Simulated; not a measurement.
# LuCd4As3, PBE: a self-consistent calculation at fixed positions

Program: an electronic-structure code (development build), plane waves with its own PAW datasets. The cell is a known structure type with other elements put in, at an estimated volume. It was generated, and needn't be a real material.

## Input

Lengths are in Å, energies in eV and positions fractional. Keys for the starting density, mixing and convergence are left out.

```yaml
crystal:
  lattice:
    - [4.304115, 0.0, 0.0]
    - [-2.152058, 3.727478, 0.0]
    - [-2.152058, 1.242493, 11.660154]
  atoms:
    - { symbol: Lu, position: [0.5, 0.5, 0.5] }
    - { symbol: Cd, position: [0.09027, 0.90973, 0.27081] }
    - { symbol: Cd, position: [0.90973, 0.09027, 0.72919] }
    - { symbol: Cd, position: [0.30177, 0.69823, 0.90531] }
    - { symbol: Cd, position: [0.69823, 0.30177, 0.09469] }
    - { symbol: As, position: [0.22904, 0.77096, 0.68712] }
    - { symbol: As, position: [0.77096, 0.22904, 0.31288] }
    - { symbol: As, position: [0.0, 0.0, 0.0] }
kpoints:
  mp_grid: { grid: [5, 5, 2], shift: [0.0, 0.0, 0.5] }
magnetization:
  spin_polarized: false
scf:
  occupations: { method: fermi_dirac, width: 0.0367 }
  lower_state_search: "off"
hamiltonian:
  pseudopotentials: { kind: paw }
  xc: pbe
basis:
  ecutwfc: 420
```

## Result

- Free energy: -62318.4565 eV per cell, -7789.8071 eV per atom (its zero depends on the PAW datasets)
- Energy extrapolated to zero smearing: -62318.4459 eV per cell
- Valence electrons: 150
- k-points at the start of the run: 15
- Spin: not polarised

Electrons near each atom are the smooth valence density's integral over a sphere (radii in Å: Lu 1.40, Cd 1.40, As 1.40). The spheres may overlap, only waves up to 11 Å⁻¹ are summed, and the values aren't ionic charges.

| Atom | Electrons |
|---|---|
| Lu 1 | 22.62 |
| Cd 2 | 18.94 |
| Cd 3 | 18.94 |
| Cd 4 | 18.85 |
| Cd 5 | 18.85 |
| As 6 | 14.27 |
| As 7 | 14.27 |
| As 8 | 14.16 |

Long-wave Fourier components of the smooth valence density, as its integral over the cell times exp(-iG·r), in electrons:

| h k l | d, Å | Re | Im |
|---|---|---|---|
| 0 0 1 | 11.660 | 6.23 | 0.00 |
| 0 0 2 | 5.830 | -4.44 | 0.00 |
| 0 0 3 | 3.887 | 19.1 | 0.00 |
| 0 1 0 | 3.707 | 11.3 | 0.00 |
| 1 0 0 | 3.707 | 11.3 | 0.00 |
| 1 -1 -1 | 3.707 | 11.3 | 0.00 |
| 0 1 1 | 3.646 | -2.91 | 0.00 |
| 1 0 -1 | 3.646 | -2.91 | 0.00 |
| 1 -1 0 | 3.646 | -2.90 | 0.00 |
| 0 1 -1 | 3.429 | 37.2 | 0.00 |
| 1 0 1 | 3.429 | 37.2 | 0.00 |
| 1 -1 -2 | 3.429 | 37.2 | 0.00 |
| 0 1 2 | 3.290 | -49.8 | 0.00 |
| 1 0 -2 | 3.290 | -49.8 | 0.00 |

This state isn't known to be the ground state.
